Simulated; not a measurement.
# C2NOH7, r2SCAN: a self-consistent calculation at fixed positions

Program: an electronic-structure code (development build), plane waves with its own PAW datasets. The system is an isolated atom, molecule or cluster in a periodic box.

## Input

Lengths are in Å, energies in eV and positions fractional. Keys for the starting density, mixing and convergence are left out.

```yaml
crystal:
  lattice:
    - [12.806718, 0.0, 0.0]
    - [0.0, 13.556616, 0.0]
    - [0.0, 0.0, 13.460753]
  atoms:
    - { symbol: C, position: [0.458563969, 0.44586786, 0.412540249] }
    - { symbol: C, position: [0.448496507, 0.496173908, 0.51098278] }
    - { symbol: "N", position: [0.551854837, 0.497283166, 0.55838556] }
    - { symbol: O, position: [0.611334357, 0.566159617, 0.509840121] }
    - { symbol: H, position: [0.461368865, 0.367166197, 0.424422235] }
    - { symbol: H, position: [0.388665643, 0.460319354, 0.369781042] }
    - { symbol: H, position: [0.523187679, 0.470279487, 0.372956874] }
    - { symbol: H, position: [0.423828513, 0.56930846, 0.501509068] }
    - { symbol: H, position: [0.395493985, 0.455602473, 0.559262229] }
    - { symbol: H, position: [0.540935062, 0.522987204, 0.630218958] }
    - { symbol: H, position: [0.585957896, 0.632833803, 0.527834414] }
kpoints:
  mp_grid: { grid: [1, 1, 1], shift: [0.0, 0.0, 0.0] }
magnetization:
  spin_polarized: false
scf:
  occupations: { method: gaussian, width: 0.0882 }
  lower_state_search: "off"
hamiltonian:
  pseudopotentials: { kind: paw }
  xc: r2scan
basis:
  ecutwfc: 500
```

## Result

- Free energy: -1567.1974 eV per cell, -142.4725 eV per atom (its zero depends on the PAW datasets)
- Energy extrapolated to zero smearing: -1567.1974 eV per cell
- Valence electrons: 26
- k-points at the start of the run: 1
- Spin: not polarised

Electrons near each atom are the smooth valence density's integral over a sphere (radii in Å: C 1.06, N 1.02, O 0.95, H 0.66). The spheres may overlap, only waves up to 11 Å⁻¹ are summed, and the values aren't ionic charges.

| Atom | Electrons |
|---|---|
| C 1 | 4.77 |
| C 2 | 4.83 |
| N 3 | 5.59 |
| O 4 | 6.00 |
| H 5 | 0.90 |
| H 6 | 0.89 |
| H 7 | 0.95 |
| H 8 | 0.95 |
| H 9 | 0.89 |
| H 10 | 0.95 |
| H 11 | 1.01 |

Long-wave Fourier components of the smooth valence density, as its integral over the cell times exp(-iG·r), in electrons:

| h k l | d, Å | Re | Im |
|---|---|---|---|
| 0 1 0 | 13.557 | -23.9 | 0.64 |
| 0 0 1 | 13.461 | -23.4 | -0.34 |
| 1 0 0 | 12.807 | -22.6 | 2.26 |
| 0 1 1 | 9.552 | 20.1 | -0.89 |
| 0 1 -1 | 9.552 | 23.0 | -1.15 |
| 1 1 0 | 9.309 | 18.3 | -2.10 |
| 1 -1 0 | 9.309 | 23.2 | -1.86 |
| 1 0 1 | 9.278 | 18.6 | -2.01 |
| 1 0 -1 | 9.278 | 22.0 | -2.80 |
| 1 1 1 | 7.657 | -13.5 | 2.54 |
| 1 1 -1 | 7.657 | -19.3 | 2.61 |
| 1 -1 1 | 7.657 | -20.7 | 1.31 |
| 1 -1 -1 | 7.657 | -21.2 | 1.97 |
| 0 2 0 | 6.778 | 18.6 | -1.12 |

This state isn't known to be the ground state.
